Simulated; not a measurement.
# Sr2Mg2F8, a composed functional: a self-consistent calculation at fixed positions

Program: an electronic-structure code (development build), plane waves with its own PAW datasets. The cell is strained, with displaced atoms. It was generated, and needn't be a real material.

## Input

Lengths are in Å, energies in eV and positions fractional. Keys for the starting density, mixing and convergence are left out.

```yaml
crystal:
  lattice:
    - [3.950812, -0.068255, 0.048575]
    - [2.100995, -7.061748, 0.101935]
    - [-0.069562, 0.060433, -5.536821]
  atoms:
    - { symbol: Sr, position: [0.329966, 0.338593, 0.954609] }
    - { symbol: Sr, position: [0.662463, 0.689143, 0.473564] }
    - { symbol: Mg, position: [0.926722, 0.179741, 0.415095] }
    - { symbol: Mg, position: [0.078813, 0.834487, 0.916207] }
    - { symbol: F, position: [0.85296, 0.313769, 0.674842] }
    - { symbol: F, position: [0.140328, 0.671931, 0.197414] }
    - { symbol: F, position: [0.065886, 0.924079, 0.569567] }
    - { symbol: F, position: [0.982266, 0.053576, 0.060127] }
    - { symbol: F, position: [0.802234, 0.410175, 0.215116] }
    - { symbol: F, position: [0.174735, 0.597259, 0.711914] }
    - { symbol: F, position: [0.411431, 0.174005, 0.389995] }
    - { symbol: F, position: [0.590698, 0.834458, 0.869509] }
kpoints:
  mp_grid: { grid: [5, 3, 3], shift: [0.0, 0.0, 0.5] }
magnetization:
  spin_polarized: false
scf:
  occupations: { method: methfessel_paxton, width: 0.0474 }
  lower_state_search: "off"
hamiltonian:
  pseudopotentials: { kind: paw }
  xc:
    exchange: { pbe: { weight: 1.0, kappa: 1.204, mu: 0.1155 } }
    correlation: { pbe: { weight: 1.0, beta: 0.0452 } }
basis:
  ecutwfc: 420
```

## Result

- Free energy: -17222.7628 eV per cell, -1435.2302 eV per atom (its zero depends on the PAW datasets)
- Energy extrapolated to zero smearing: -17222.7628 eV per cell
- Valence electrons: 96
- k-points at the start of the run: 23
- Spin: not polarised

Electrons near each atom are the smooth valence density's integral over a sphere (radii in Å: Sr 1.40, Mg 1.40, F 0.96). The spheres may overlap, only waves up to 11 Å⁻¹ are summed, and the values aren't ionic charges.

| Atom | Electrons |
|---|---|
| Sr 1 | 8.06 |
| Sr 2 | 8.11 |
| Mg 3 | 10.59 |
| Mg 4 | 10.60 |
| F 5 | 6.80 |
| F 6 | 6.74 |
| F 7 | 6.75 |
| F 8 | 6.79 |
| F 9 | 6.75 |
| F 10 | 6.78 |
| F 11 | 6.75 |
| F 12 | 6.76 |

Long-wave Fourier components of the smooth valence density, as its integral over the cell times exp(-iG·r), in electrons:

| h k l | d, Å | Re | Im |
|---|---|---|---|
| 0 1 0 | 7.023 | 2.86 | 0.99 |
| 0 0 1 | 5.535 | -1.63 | 1.39 |
| 0 1 -1 | 4.393 | 11.0 | 6.14 |
| 0 1 1 | 4.303 | -10.3 | 8.67 |
| 1 1 0 | 3.836 | 15.4 | -0.54 |
| 1 0 0 | 3.767 | 21.5 | -1.58 |
| 0 2 0 | 3.512 | -16.0 | 2.49 |
| 1 1 -1 | 3.197 | 5.33 | 11.5 |
| 1 0 -1 | 3.140 | -3.66 | -7.80 |
| 1 1 1 | 3.110 | -3.48 | 10.7 |
| 1 0 1 | 3.089 | 4.81 | -8.19 |
| 1 2 0 | 3.071 | -1.72 | -2.82 |
| 0 2 -1 | 2.994 | 20.1 | 16.4 |
| 1 -1 0 | 2.968 | -1.53 | -1.49 |

This state isn't known to be the ground state.
